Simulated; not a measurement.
# Sr4Au4In2, r2SCAN: a self-consistent calculation at fixed positions

Program: an electronic-structure code (development build), plane waves with its own PAW datasets. The cell is a known structure type with other elements put in, at an estimated volume, with no exact symmetry. It was generated, and needn't be a real material.

## Input

Lengths are in Å, energies in eV and positions fractional. Keys for the starting density, mixing and convergence are left out.

```yaml
crystal:
  lattice:
    - [-0.0510535, 6.17011939, -0.02791996]
    - [5.53139198, -3.12941657, -0.02917821]
    - [2.12904368, 0.02071953, -8.29942892]
  atoms:
    - { symbol: Sr, position: [0.480561, 0.708167, 0.644333] }
    - { symbol: Sr, position: [0.783743, 0.310545, 0.84948] }
    - { symbol: Sr, position: [0.508892, 0.306343, 0.352204] }
    - { symbol: Sr, position: [0.210253, 0.706485, 0.146565] }
    - { symbol: Au, position: [0.258829, 0.271378, 0.002101] }
    - { symbol: Au, position: [0.983432, 0.725234, 0.500499] }
    - { symbol: Au, position: [0.744208, 0.741055, 0.996046] }
    - { symbol: Au, position: [0.010999, 0.265408, 0.501522] }
    - { symbol: In, position: [0.133464, 0.002258, 0.748811] }
    - { symbol: In, position: [0.865402, 0.008202, 0.248361] }
kpoints:
  mp_grid: { grid: [4, 4, 2], shift: [0.5, 0.0, 0.0] }
magnetization:
  spin_polarized: false
scf:
  occupations: { method: gaussian, width: 0.1301 }
  lower_state_search: "off"
hamiltonian:
  pseudopotentials: { kind: paw }
  xc: r2scan
basis:
  ecutwfc: 500
```

## Result

- Free energy: -78105.5537 eV per cell, -7810.5554 eV per atom (its zero depends on the PAW datasets)
- Energy extrapolated to zero smearing: -78105.5229 eV per cell
- Valence electrons: 142
- k-points at the start of the run: 16
- Spin: not polarised

Electrons near each atom are the smooth valence density's integral over a sphere (radii in Å: Sr 1.40, Au 1.40, In 1.40). The spheres may overlap, only waves up to 11 Å⁻¹ are summed, and the values aren't ionic charges.

| Atom | Electrons |
|---|---|
| Sr 1 | 8.00 |
| Sr 2 | 8.00 |
| Sr 3 | 8.00 |
| Sr 4 | 8.00 |
| Au 5 | 17.88 |
| Au 6 | 17.87 |
| Au 7 | 17.88 |
| Au 8 | 17.88 |
| In 9 | 11.52 |
| In 10 | 11.51 |

Long-wave Fourier components of the smooth valence density, as its integral over the cell times exp(-iG·r), in electrons:

| h k l | d, Å | Re | Im |
|---|---|---|---|
| 0 0 1 | 8.282 | -0.20 | 0.45 |
| 1 -1 0 | 5.380 | 33.8 | 0.66 |
| 0 1 0 | 5.322 | 5.01 | -0.25 |
| 1 0 0 | 5.296 | 33.8 | 0.21 |
| 0 1 1 | 5.112 | 0.09 | 0.17 |
| 1 -1 -1 | 4.785 | 16.6 | 0.35 |
| 1 0 1 | 4.764 | -17.4 | -0.01 |
| 1 -1 1 | 4.280 | 27.6 | 0.09 |
| 1 0 -1 | 4.211 | -26.3 | -0.39 |
| 0 0 2 | 4.141 | 32.5 | -0.54 |
| 0 1 -1 | 4.032 | 1.60 | 0.34 |
| 0 1 2 | 3.769 | -2.36 | -0.29 |
| 1 0 2 | 3.500 | 3.86 | -0.49 |
| 1 -1 -2 | 3.493 | 5.30 | -0.26 |

This state isn't known to be the ground state.
